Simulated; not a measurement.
# ZnSr2N2, r2SCAN50: a self-consistent calculation at fixed positions

Program: an electronic-structure code (development build), plane waves with its own PAW datasets. The cell is a known structure type with other elements put in, at an estimated volume. It was generated, and needn't be a real material.

## Input

Lengths are in Å, energies in eV and positions fractional. Keys for the starting density, mixing and convergence are left out.

```yaml
crystal:
  lattice:
    - [0.0, 3.776991, 0.0]
    - [3.776991, 0.0, 0.0]
    - [1.888495, 1.888495, -6.670892]
  atoms:
    - { symbol: Zn, position: [0.0, 0.0, 0.0] }
    - { symbol: Sr, position: [0.336, 0.336, 0.328] }
    - { symbol: Sr, position: [0.664, 0.664, 0.672] }
    - { symbol: "N", position: [0.1455, 0.1455, 0.709] }
    - { symbol: "N", position: [0.8545, 0.8545, 0.291] }
kpoints:
  mp_grid: { grid: [3, 3, 2], shift: [0, 0, 0] }
magnetization:
  spin_polarized: false
scf:
  occupations: { method: fermi_dirac }
hamiltonian:
  pseudopotentials: { kind: paw }
  xc: r2scan50
basis:
  ecutwfc: 500
```

## Result

The hybrid ran on the mesh above. Its free energy and density were then corrected to a 5×5×3 mesh, by adding the change that an r2SCAN run showed between the two meshes.

- Free energy: -11203.2915 eV per cell, -2240.6583 eV per atom (its zero depends on the PAW datasets)
- Valence electrons: 42
- k-points at the start of the run: 8
- Spin: not polarised

Electrons near each atom are the smooth valence density's integral over a sphere (radii in Å: Zn 1.40, Sr 1.40, N 1.02). The spheres may overlap, only waves up to 11 Å⁻¹ are summed, and the values aren't ionic charges.

| Atom | Electrons |
|---|---|
| Zn 1 | 11.63 |
| Sr 2 | 8.10 |
| Sr 3 | 8.10 |
| N 4 | 4.78 |
| N 5 | 4.78 |

Long-wave Fourier components of the smooth valence density, as its integral over the cell times exp(-iG·r), in electrons:

| h k l | d, Å | Re | Im |
|---|---|---|---|
| 0 0 1 | 6.671 | 0.64 | 0.00 |
| 0 1 0 | 3.634 | 8.50 | 0.00 |
| 0 1 1 | 3.634 | 8.50 | 0.00 |
| 1 0 0 | 3.634 | 8.50 | 0.00 |
| 1 0 1 | 3.634 | 8.50 | 0.00 |
| 0 0 2 | 3.335 | -4.13 | 0.00 |
| 0 1 2 | 2.879 | 10.9 | 0.00 |
| 0 1 -1 | 2.879 | 10.9 | 0.00 |
| 1 0 2 | 2.879 | 10.9 | 0.00 |
| 1 0 -1 | 2.879 | 10.9 | 0.00 |
| 1 1 1 | 2.671 | 22.2 | 0.00 |
| 1 -1 0 | 2.671 | 22.2 | 0.00 |
| 1 1 0 | 2.479 | 2.66 | 0.00 |
| 1 -1 1 | 2.479 | 2.66 | 0.00 |

This state isn't known to be the ground state.
